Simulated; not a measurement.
# Mn2Nb2F12, a composed functional: a self-consistent calculation at fixed positions

Program: an electronic-structure code (development build), plane waves with its own PAW datasets. The cell is a slab in vacuum. It was generated, and needn't be a real material.

## Input

Lengths are in Å, energies in eV and positions fractional. Keys for the starting density, mixing and convergence are left out.

```yaml
crystal:
  lattice:
    - [5.430644, 0.0, 0.0]
    - [-2.702198, 4.692942, 0.0]
    - [0.0, 0.0, 21.968609]
  atoms:
    - { symbol: Mn, position: [0.254679, 0.81084, 0.192068] }
    - { symbol: Mn, position: [0.885118, 0.118824, 0.41625] }
    - { symbol: Nb, position: [0.866455, 0.109379, 0.083565] }
    - { symbol: Nb, position: [0.554346, 0.483009, 0.300616] }
    - { symbol: F, position: [0.154639, 0.43726, 0.1343] }
    - { symbol: F, position: [0.845558, 0.78737, 0.342388] }
    - { symbol: F, position: [0.553123, 0.046278, 0.137537] }
    - { symbol: F, position: [0.204653, 0.392332, 0.347179] }
    - { symbol: F, position: [0.941759, 0.868589, 0.132017] }
    - { symbol: F, position: [0.61126, 0.179135, 0.350699] }
    - { symbol: F, position: [0.654685, 0.870759, 0.025806] }
    - { symbol: F, position: [0.303228, 0.167322, 0.246088] }
    - { symbol: F, position: [0.146975, 0.115924, 0.021919] }
    - { symbol: F, position: [0.872284, 0.520427, 0.245501] }
    - { symbol: F, position: [0.801335, 0.339177, 0.037255] }
    - { symbol: F, position: [0.461745, 0.70626, 0.236882] }
kpoints:
  mp_grid: { grid: [4, 4, 1], shift: [0.5, 0.0, 0.0] }
magnetization:
  spin_polarized: false
scf:
  occupations: { method: fermi_dirac, width: 0.0269 }
  lower_state_search: "off"
hamiltonian:
  pseudopotentials: { kind: paw }
  xc: { exchange: { rpbe: 0.66, slater: 0.34 }, correlation: pbe }
basis:
  ecutwfc: 420
```

## Result

- Free energy: -26371.8720 eV per cell, -1648.2420 eV per atom (its zero depends on the PAW datasets)
- Energy extrapolated to zero smearing: -26371.8309 eV per cell
- Valence electrons: 140
- k-points at the start of the run: 8
- Spin: not polarised

Electrons near each atom are the smooth valence density's integral over a sphere (radii in Å: Mn 1.40, Nb 1.40, F 0.96). The spheres may overlap, only waves up to 11 Å⁻¹ are summed, and the values aren't ionic charges.

| Atom | Electrons |
|---|---|
| Mn 1 | 14.71 |
| Mn 2 | 13.81 |
| Nb 3 | 12.70 |
| Nb 4 | 11.75 |
| F 5 | 6.70 |
| F 6 | 6.74 |
| F 7 | 6.77 |
| F 8 | 6.69 |
| F 9 | 6.75 |
| F 10 | 6.66 |
| F 11 | 6.77 |
| F 12 | 6.71 |
| F 13 | 6.65 |
| F 14 | 6.69 |
| F 15 | 6.77 |
| F 16 | 6.76 |

Long-wave Fourier components of the smooth valence density, as the integral over the cell of the density times exp(-iG·r), in electrons:

| h k l | d, Å | Re | Im |
|---|---|---|---|
| 0 0 1 | 21.969 | 23.1 | -97.2 |
| 0 0 2 | 10.984 | -18.2 | -10.4 |
| 0 0 3 | 7.323 | 14.7 | -18.8 |
| 0 0 4 | 5.492 | -7.23 | -11.3 |
| 1 0 0 | 4.706 | 8.97 | 11.3 |
| 1 -1 0 | 4.695 | 1.01 | 17.9 |
| 0 1 0 | 4.693 | 16.3 | -10.7 |
| 1 0 1 | 4.602 | 3.50 | -2.07 |
| 1 0 -1 | 4.602 | 4.45 | -4.36 |
| 1 -1 1 | 4.591 | -4.66 | 3.69 |
| 1 -1 -1 | 4.591 | -11.6 | 1.12 |
| 0 1 1 | 4.589 | 12.0 | 2.58 |
| 0 1 -1 | 4.589 | 11.2 | 7.05 |
| 0 0 5 | 4.394 | 11.2 | -4.41 |

This state isn't known to be the ground state. Spin polarisation was switched off, and a magnetic state may lie much lower.
